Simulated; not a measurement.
# Li2In2Ni, a composed functional: a self-consistent calculation at fixed positions

Program: an electronic-structure code (development build), plane waves with its own PAW datasets. The cell is a known structure type with other elements put in, at an estimated volume. It was generated, and needn't be a real material.

## Input

Lengths are in Å, energies in eV and positions fractional. Keys for the starting density, mixing and convergence are left out.

```yaml
crystal:
  lattice:
    - [0.0, 3.37562548, 0.0]
    - [4.31647485, 0.0, 0.0]
    - [2.15823743, 1.68781324, -5.54028027]
  atoms:
    - { symbol: Li, position: [0.7187, 0.7187, 0.5626] }
    - { symbol: Li, position: [0.2813, 0.2813, 0.4374] }
    - { symbol: In, position: [0.6427, 0.1427, 0.7146] }
    - { symbol: In, position: [0.3573, 0.8573, 0.2854] }
    - { symbol: Ni, position: [0.0, 0.0, 0.0] }
kpoints:
  mp_grid: { grid: [6, 5, 3], shift: [0.5, 0.5, 0.0] }
magnetization:
  spin_polarized: false
scf:
  occupations: { method: fermi_dirac }
  lower_state_search: "off"
hamiltonian:
  pseudopotentials: { kind: paw }
  xc: { exchange: pbe, correlation: lyp }
basis:
  ecutwfc: 420
```

## Result

- Free energy: -17433.9460 eV per cell, -3486.7892 eV per atom (its zero depends on the PAW datasets)
- Energy extrapolated to zero smearing: -17433.9166 eV per cell
- Valence electrons: 50
- k-points at the start of the run: 45
- Spin: not polarised

Electrons near each atom are the smooth valence density's integral over a sphere (radii in Å: Li 1.40, In 1.40, Ni 1.38). The spheres may overlap, only waves up to 11 Å⁻¹ are summed, and the values aren't ionic charges.

| Atom | Electrons |
|---|---|
| Li 1 | 3.62 |
| Li 2 | 3.62 |
| In 3 | 11.94 |
| In 4 | 11.94 |
| Ni 5 | 18.07 |

Long-wave Fourier components of the smooth valence density, as its integral over the cell times exp(-iG·r), in electrons:

| h k l | d, Å | Re | Im |
|---|---|---|---|
| 0 0 1 | 5.540 | 7.05 | 0.00 |
| 0 1 1 | 4.022 | 26.1 | 0.00 |
| 0 1 0 | 4.022 | 26.1 | 0.00 |
| 1 0 1 | 3.229 | 3.47 | 0.00 |
| 1 0 0 | 3.229 | 3.47 | 0.00 |
| 0 1 2 | 2.806 | 2.33 | 0.00 |
| 0 1 -1 | 2.806 | 2.32 | 0.00 |
| 0 0 2 | 2.770 | 3.26 | 0.00 |
| 1 1 1 | 2.659 | 2.81 | 0.00 |
| 1 -1 0 | 2.659 | 2.80 | 0.00 |
| 1 0 2 | 2.492 | 25.3 | 0.00 |
| 1 0 -1 | 2.492 | 25.3 | 0.00 |
| 1 1 0 | 2.397 | 11.7 | 0.00 |
| 1 1 2 | 2.397 | 11.7 | 0.00 |

This state isn't known to be the ground state.
